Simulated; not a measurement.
# S8Cd4Ba4, r2SCAN: a self-consistent calculation at fixed positions

Program: an electronic-structure code (development build), plane waves with its own PAW datasets. The cell is a crystal's, with a point defect. It was generated, and needn't be a real material.

## Input

Lengths are in Å, energies in eV and positions fractional. Keys for the starting density, mixing and convergence are left out.

```yaml
crystal:
  lattice:
    - [7.226695, -0.002093, 0.033168]
    - [-0.001198, 4.15041, -0.055026]
    - [0.063431, -0.183801, 13.598148]
  atoms:
    - { symbol: S, position: [0.345075, 0.348608, 0.271355] }
    - { symbol: S, position: [0.154878, 0.773981, 0.779452] }
    - { symbol: S, position: [0.947452, 0.309214, 0.273204] }
    - { symbol: Cd, position: [0.680032, 0.731383, 0.745617] }
    - { symbol: Ba, position: [0.138059, 0.744424, 0.381479] }
    - { symbol: Ba, position: [0.343884, 0.274409, 0.88176] }
    - { symbol: Ba, position: [0.638162, 0.774857, 0.140128] }
    - { symbol: Ba, position: [0.863743, 0.237919, 0.646742] }
    - { symbol: S, position: [0.202211, 0.703355, 0.043275] }
    - { symbol: S, position: [0.265435, 0.18751, 0.528908] }
    - { symbol: S, position: [0.713616, 0.742735, 0.496859] }
    - { symbol: S, position: [0.764367, 0.2068, 0.978543] }
    - { symbol: Cd, position: [0.106104, 0.249155, 0.119298] }
    - { symbol: Cd, position: [0.350429, 0.75575, 0.621826] }
    - { symbol: Cd, position: [0.63903, 0.263765, 0.398166] }
    - { symbol: S, position: [0.865799, 0.693444, 0.882748] }
kpoints:
  mp_grid: { grid: [3, 4, 2], shift: [0.5, 0.0, 0.5] }
magnetization:
  spin_polarized: false
scf:
  occupations: { method: fermi_dirac }
  lower_state_search: "off"
hamiltonian:
  pseudopotentials: { kind: paw }
  xc: r2scan
basis:
  ecutwfc: 500
```

## Result

- Free energy: -64191.5183 eV per cell, -4011.9699 eV per atom (its zero depends on the PAW datasets)
- Energy extrapolated to zero smearing: -64191.4499 eV per cell
- Valence electrons: 168
- k-points at the start of the run: 12
- Spin: not polarised

Electrons near each atom are the smooth valence density's integral over a sphere (radii in Å: S 1.32, Cd 1.40, Ba 1.40). The spheres may overlap, only waves up to 11 Å⁻¹ are summed, and the values aren't ionic charges.

| Atom | Electrons |
|---|---|
| S 1 | 5.39 |
| S 2 | 5.40 |
| S 3 | 5.47 |
| Cd 4 | 19.05 |
| Ba 5 | 7.53 |
| Ba 6 | 7.42 |
| Ba 7 | 7.32 |
| Ba 8 | 7.44 |
| S 9 | 5.47 |
| S 10 | 5.46 |
| S 11 | 5.39 |
| S 12 | 5.24 |
| Cd 13 | 18.92 |
| Cd 14 | 18.82 |
| Cd 15 | 18.65 |
| S 16 | 5.24 |

Long-wave Fourier components of the smooth valence density, as the integral over the cell of the density times exp(-iG·r), in electrons:

| h k l | d, Å | Re | Im |
|---|---|---|---|
| 0 0 1 | 13.594 | -12.1 | 6.50 |
| 1 0 0 | 7.226 | -6.44 | 0.69 |
| 0 0 2 | 6.797 | -8.17 | -12.6 |
| 1 0 1 | 6.405 | 13.8 | -20.2 |
| 1 0 -1 | 6.357 | 28.3 | 6.95 |
| 1 0 2 | 4.974 | -22.0 | -17.6 |
| 1 0 -2 | 4.928 | 23.5 | -0.48 |
| 0 0 3 | 4.531 | 5.84 | -24.9 |
| 0 1 0 | 4.149 | -5.68 | 0.96 |
| 0 1 -1 | 3.998 | 41.0 | -10.8 |
| 0 1 1 | 3.939 | -43.1 | -5.45 |
| 1 0 3 | 3.855 | 14.8 | 1.20 |
| 1 0 -3 | 3.823 | -30.4 | 4.90 |
| 2 0 0 | 3.613 | -30.3 | -23.5 |

This state isn't known to be the ground state.
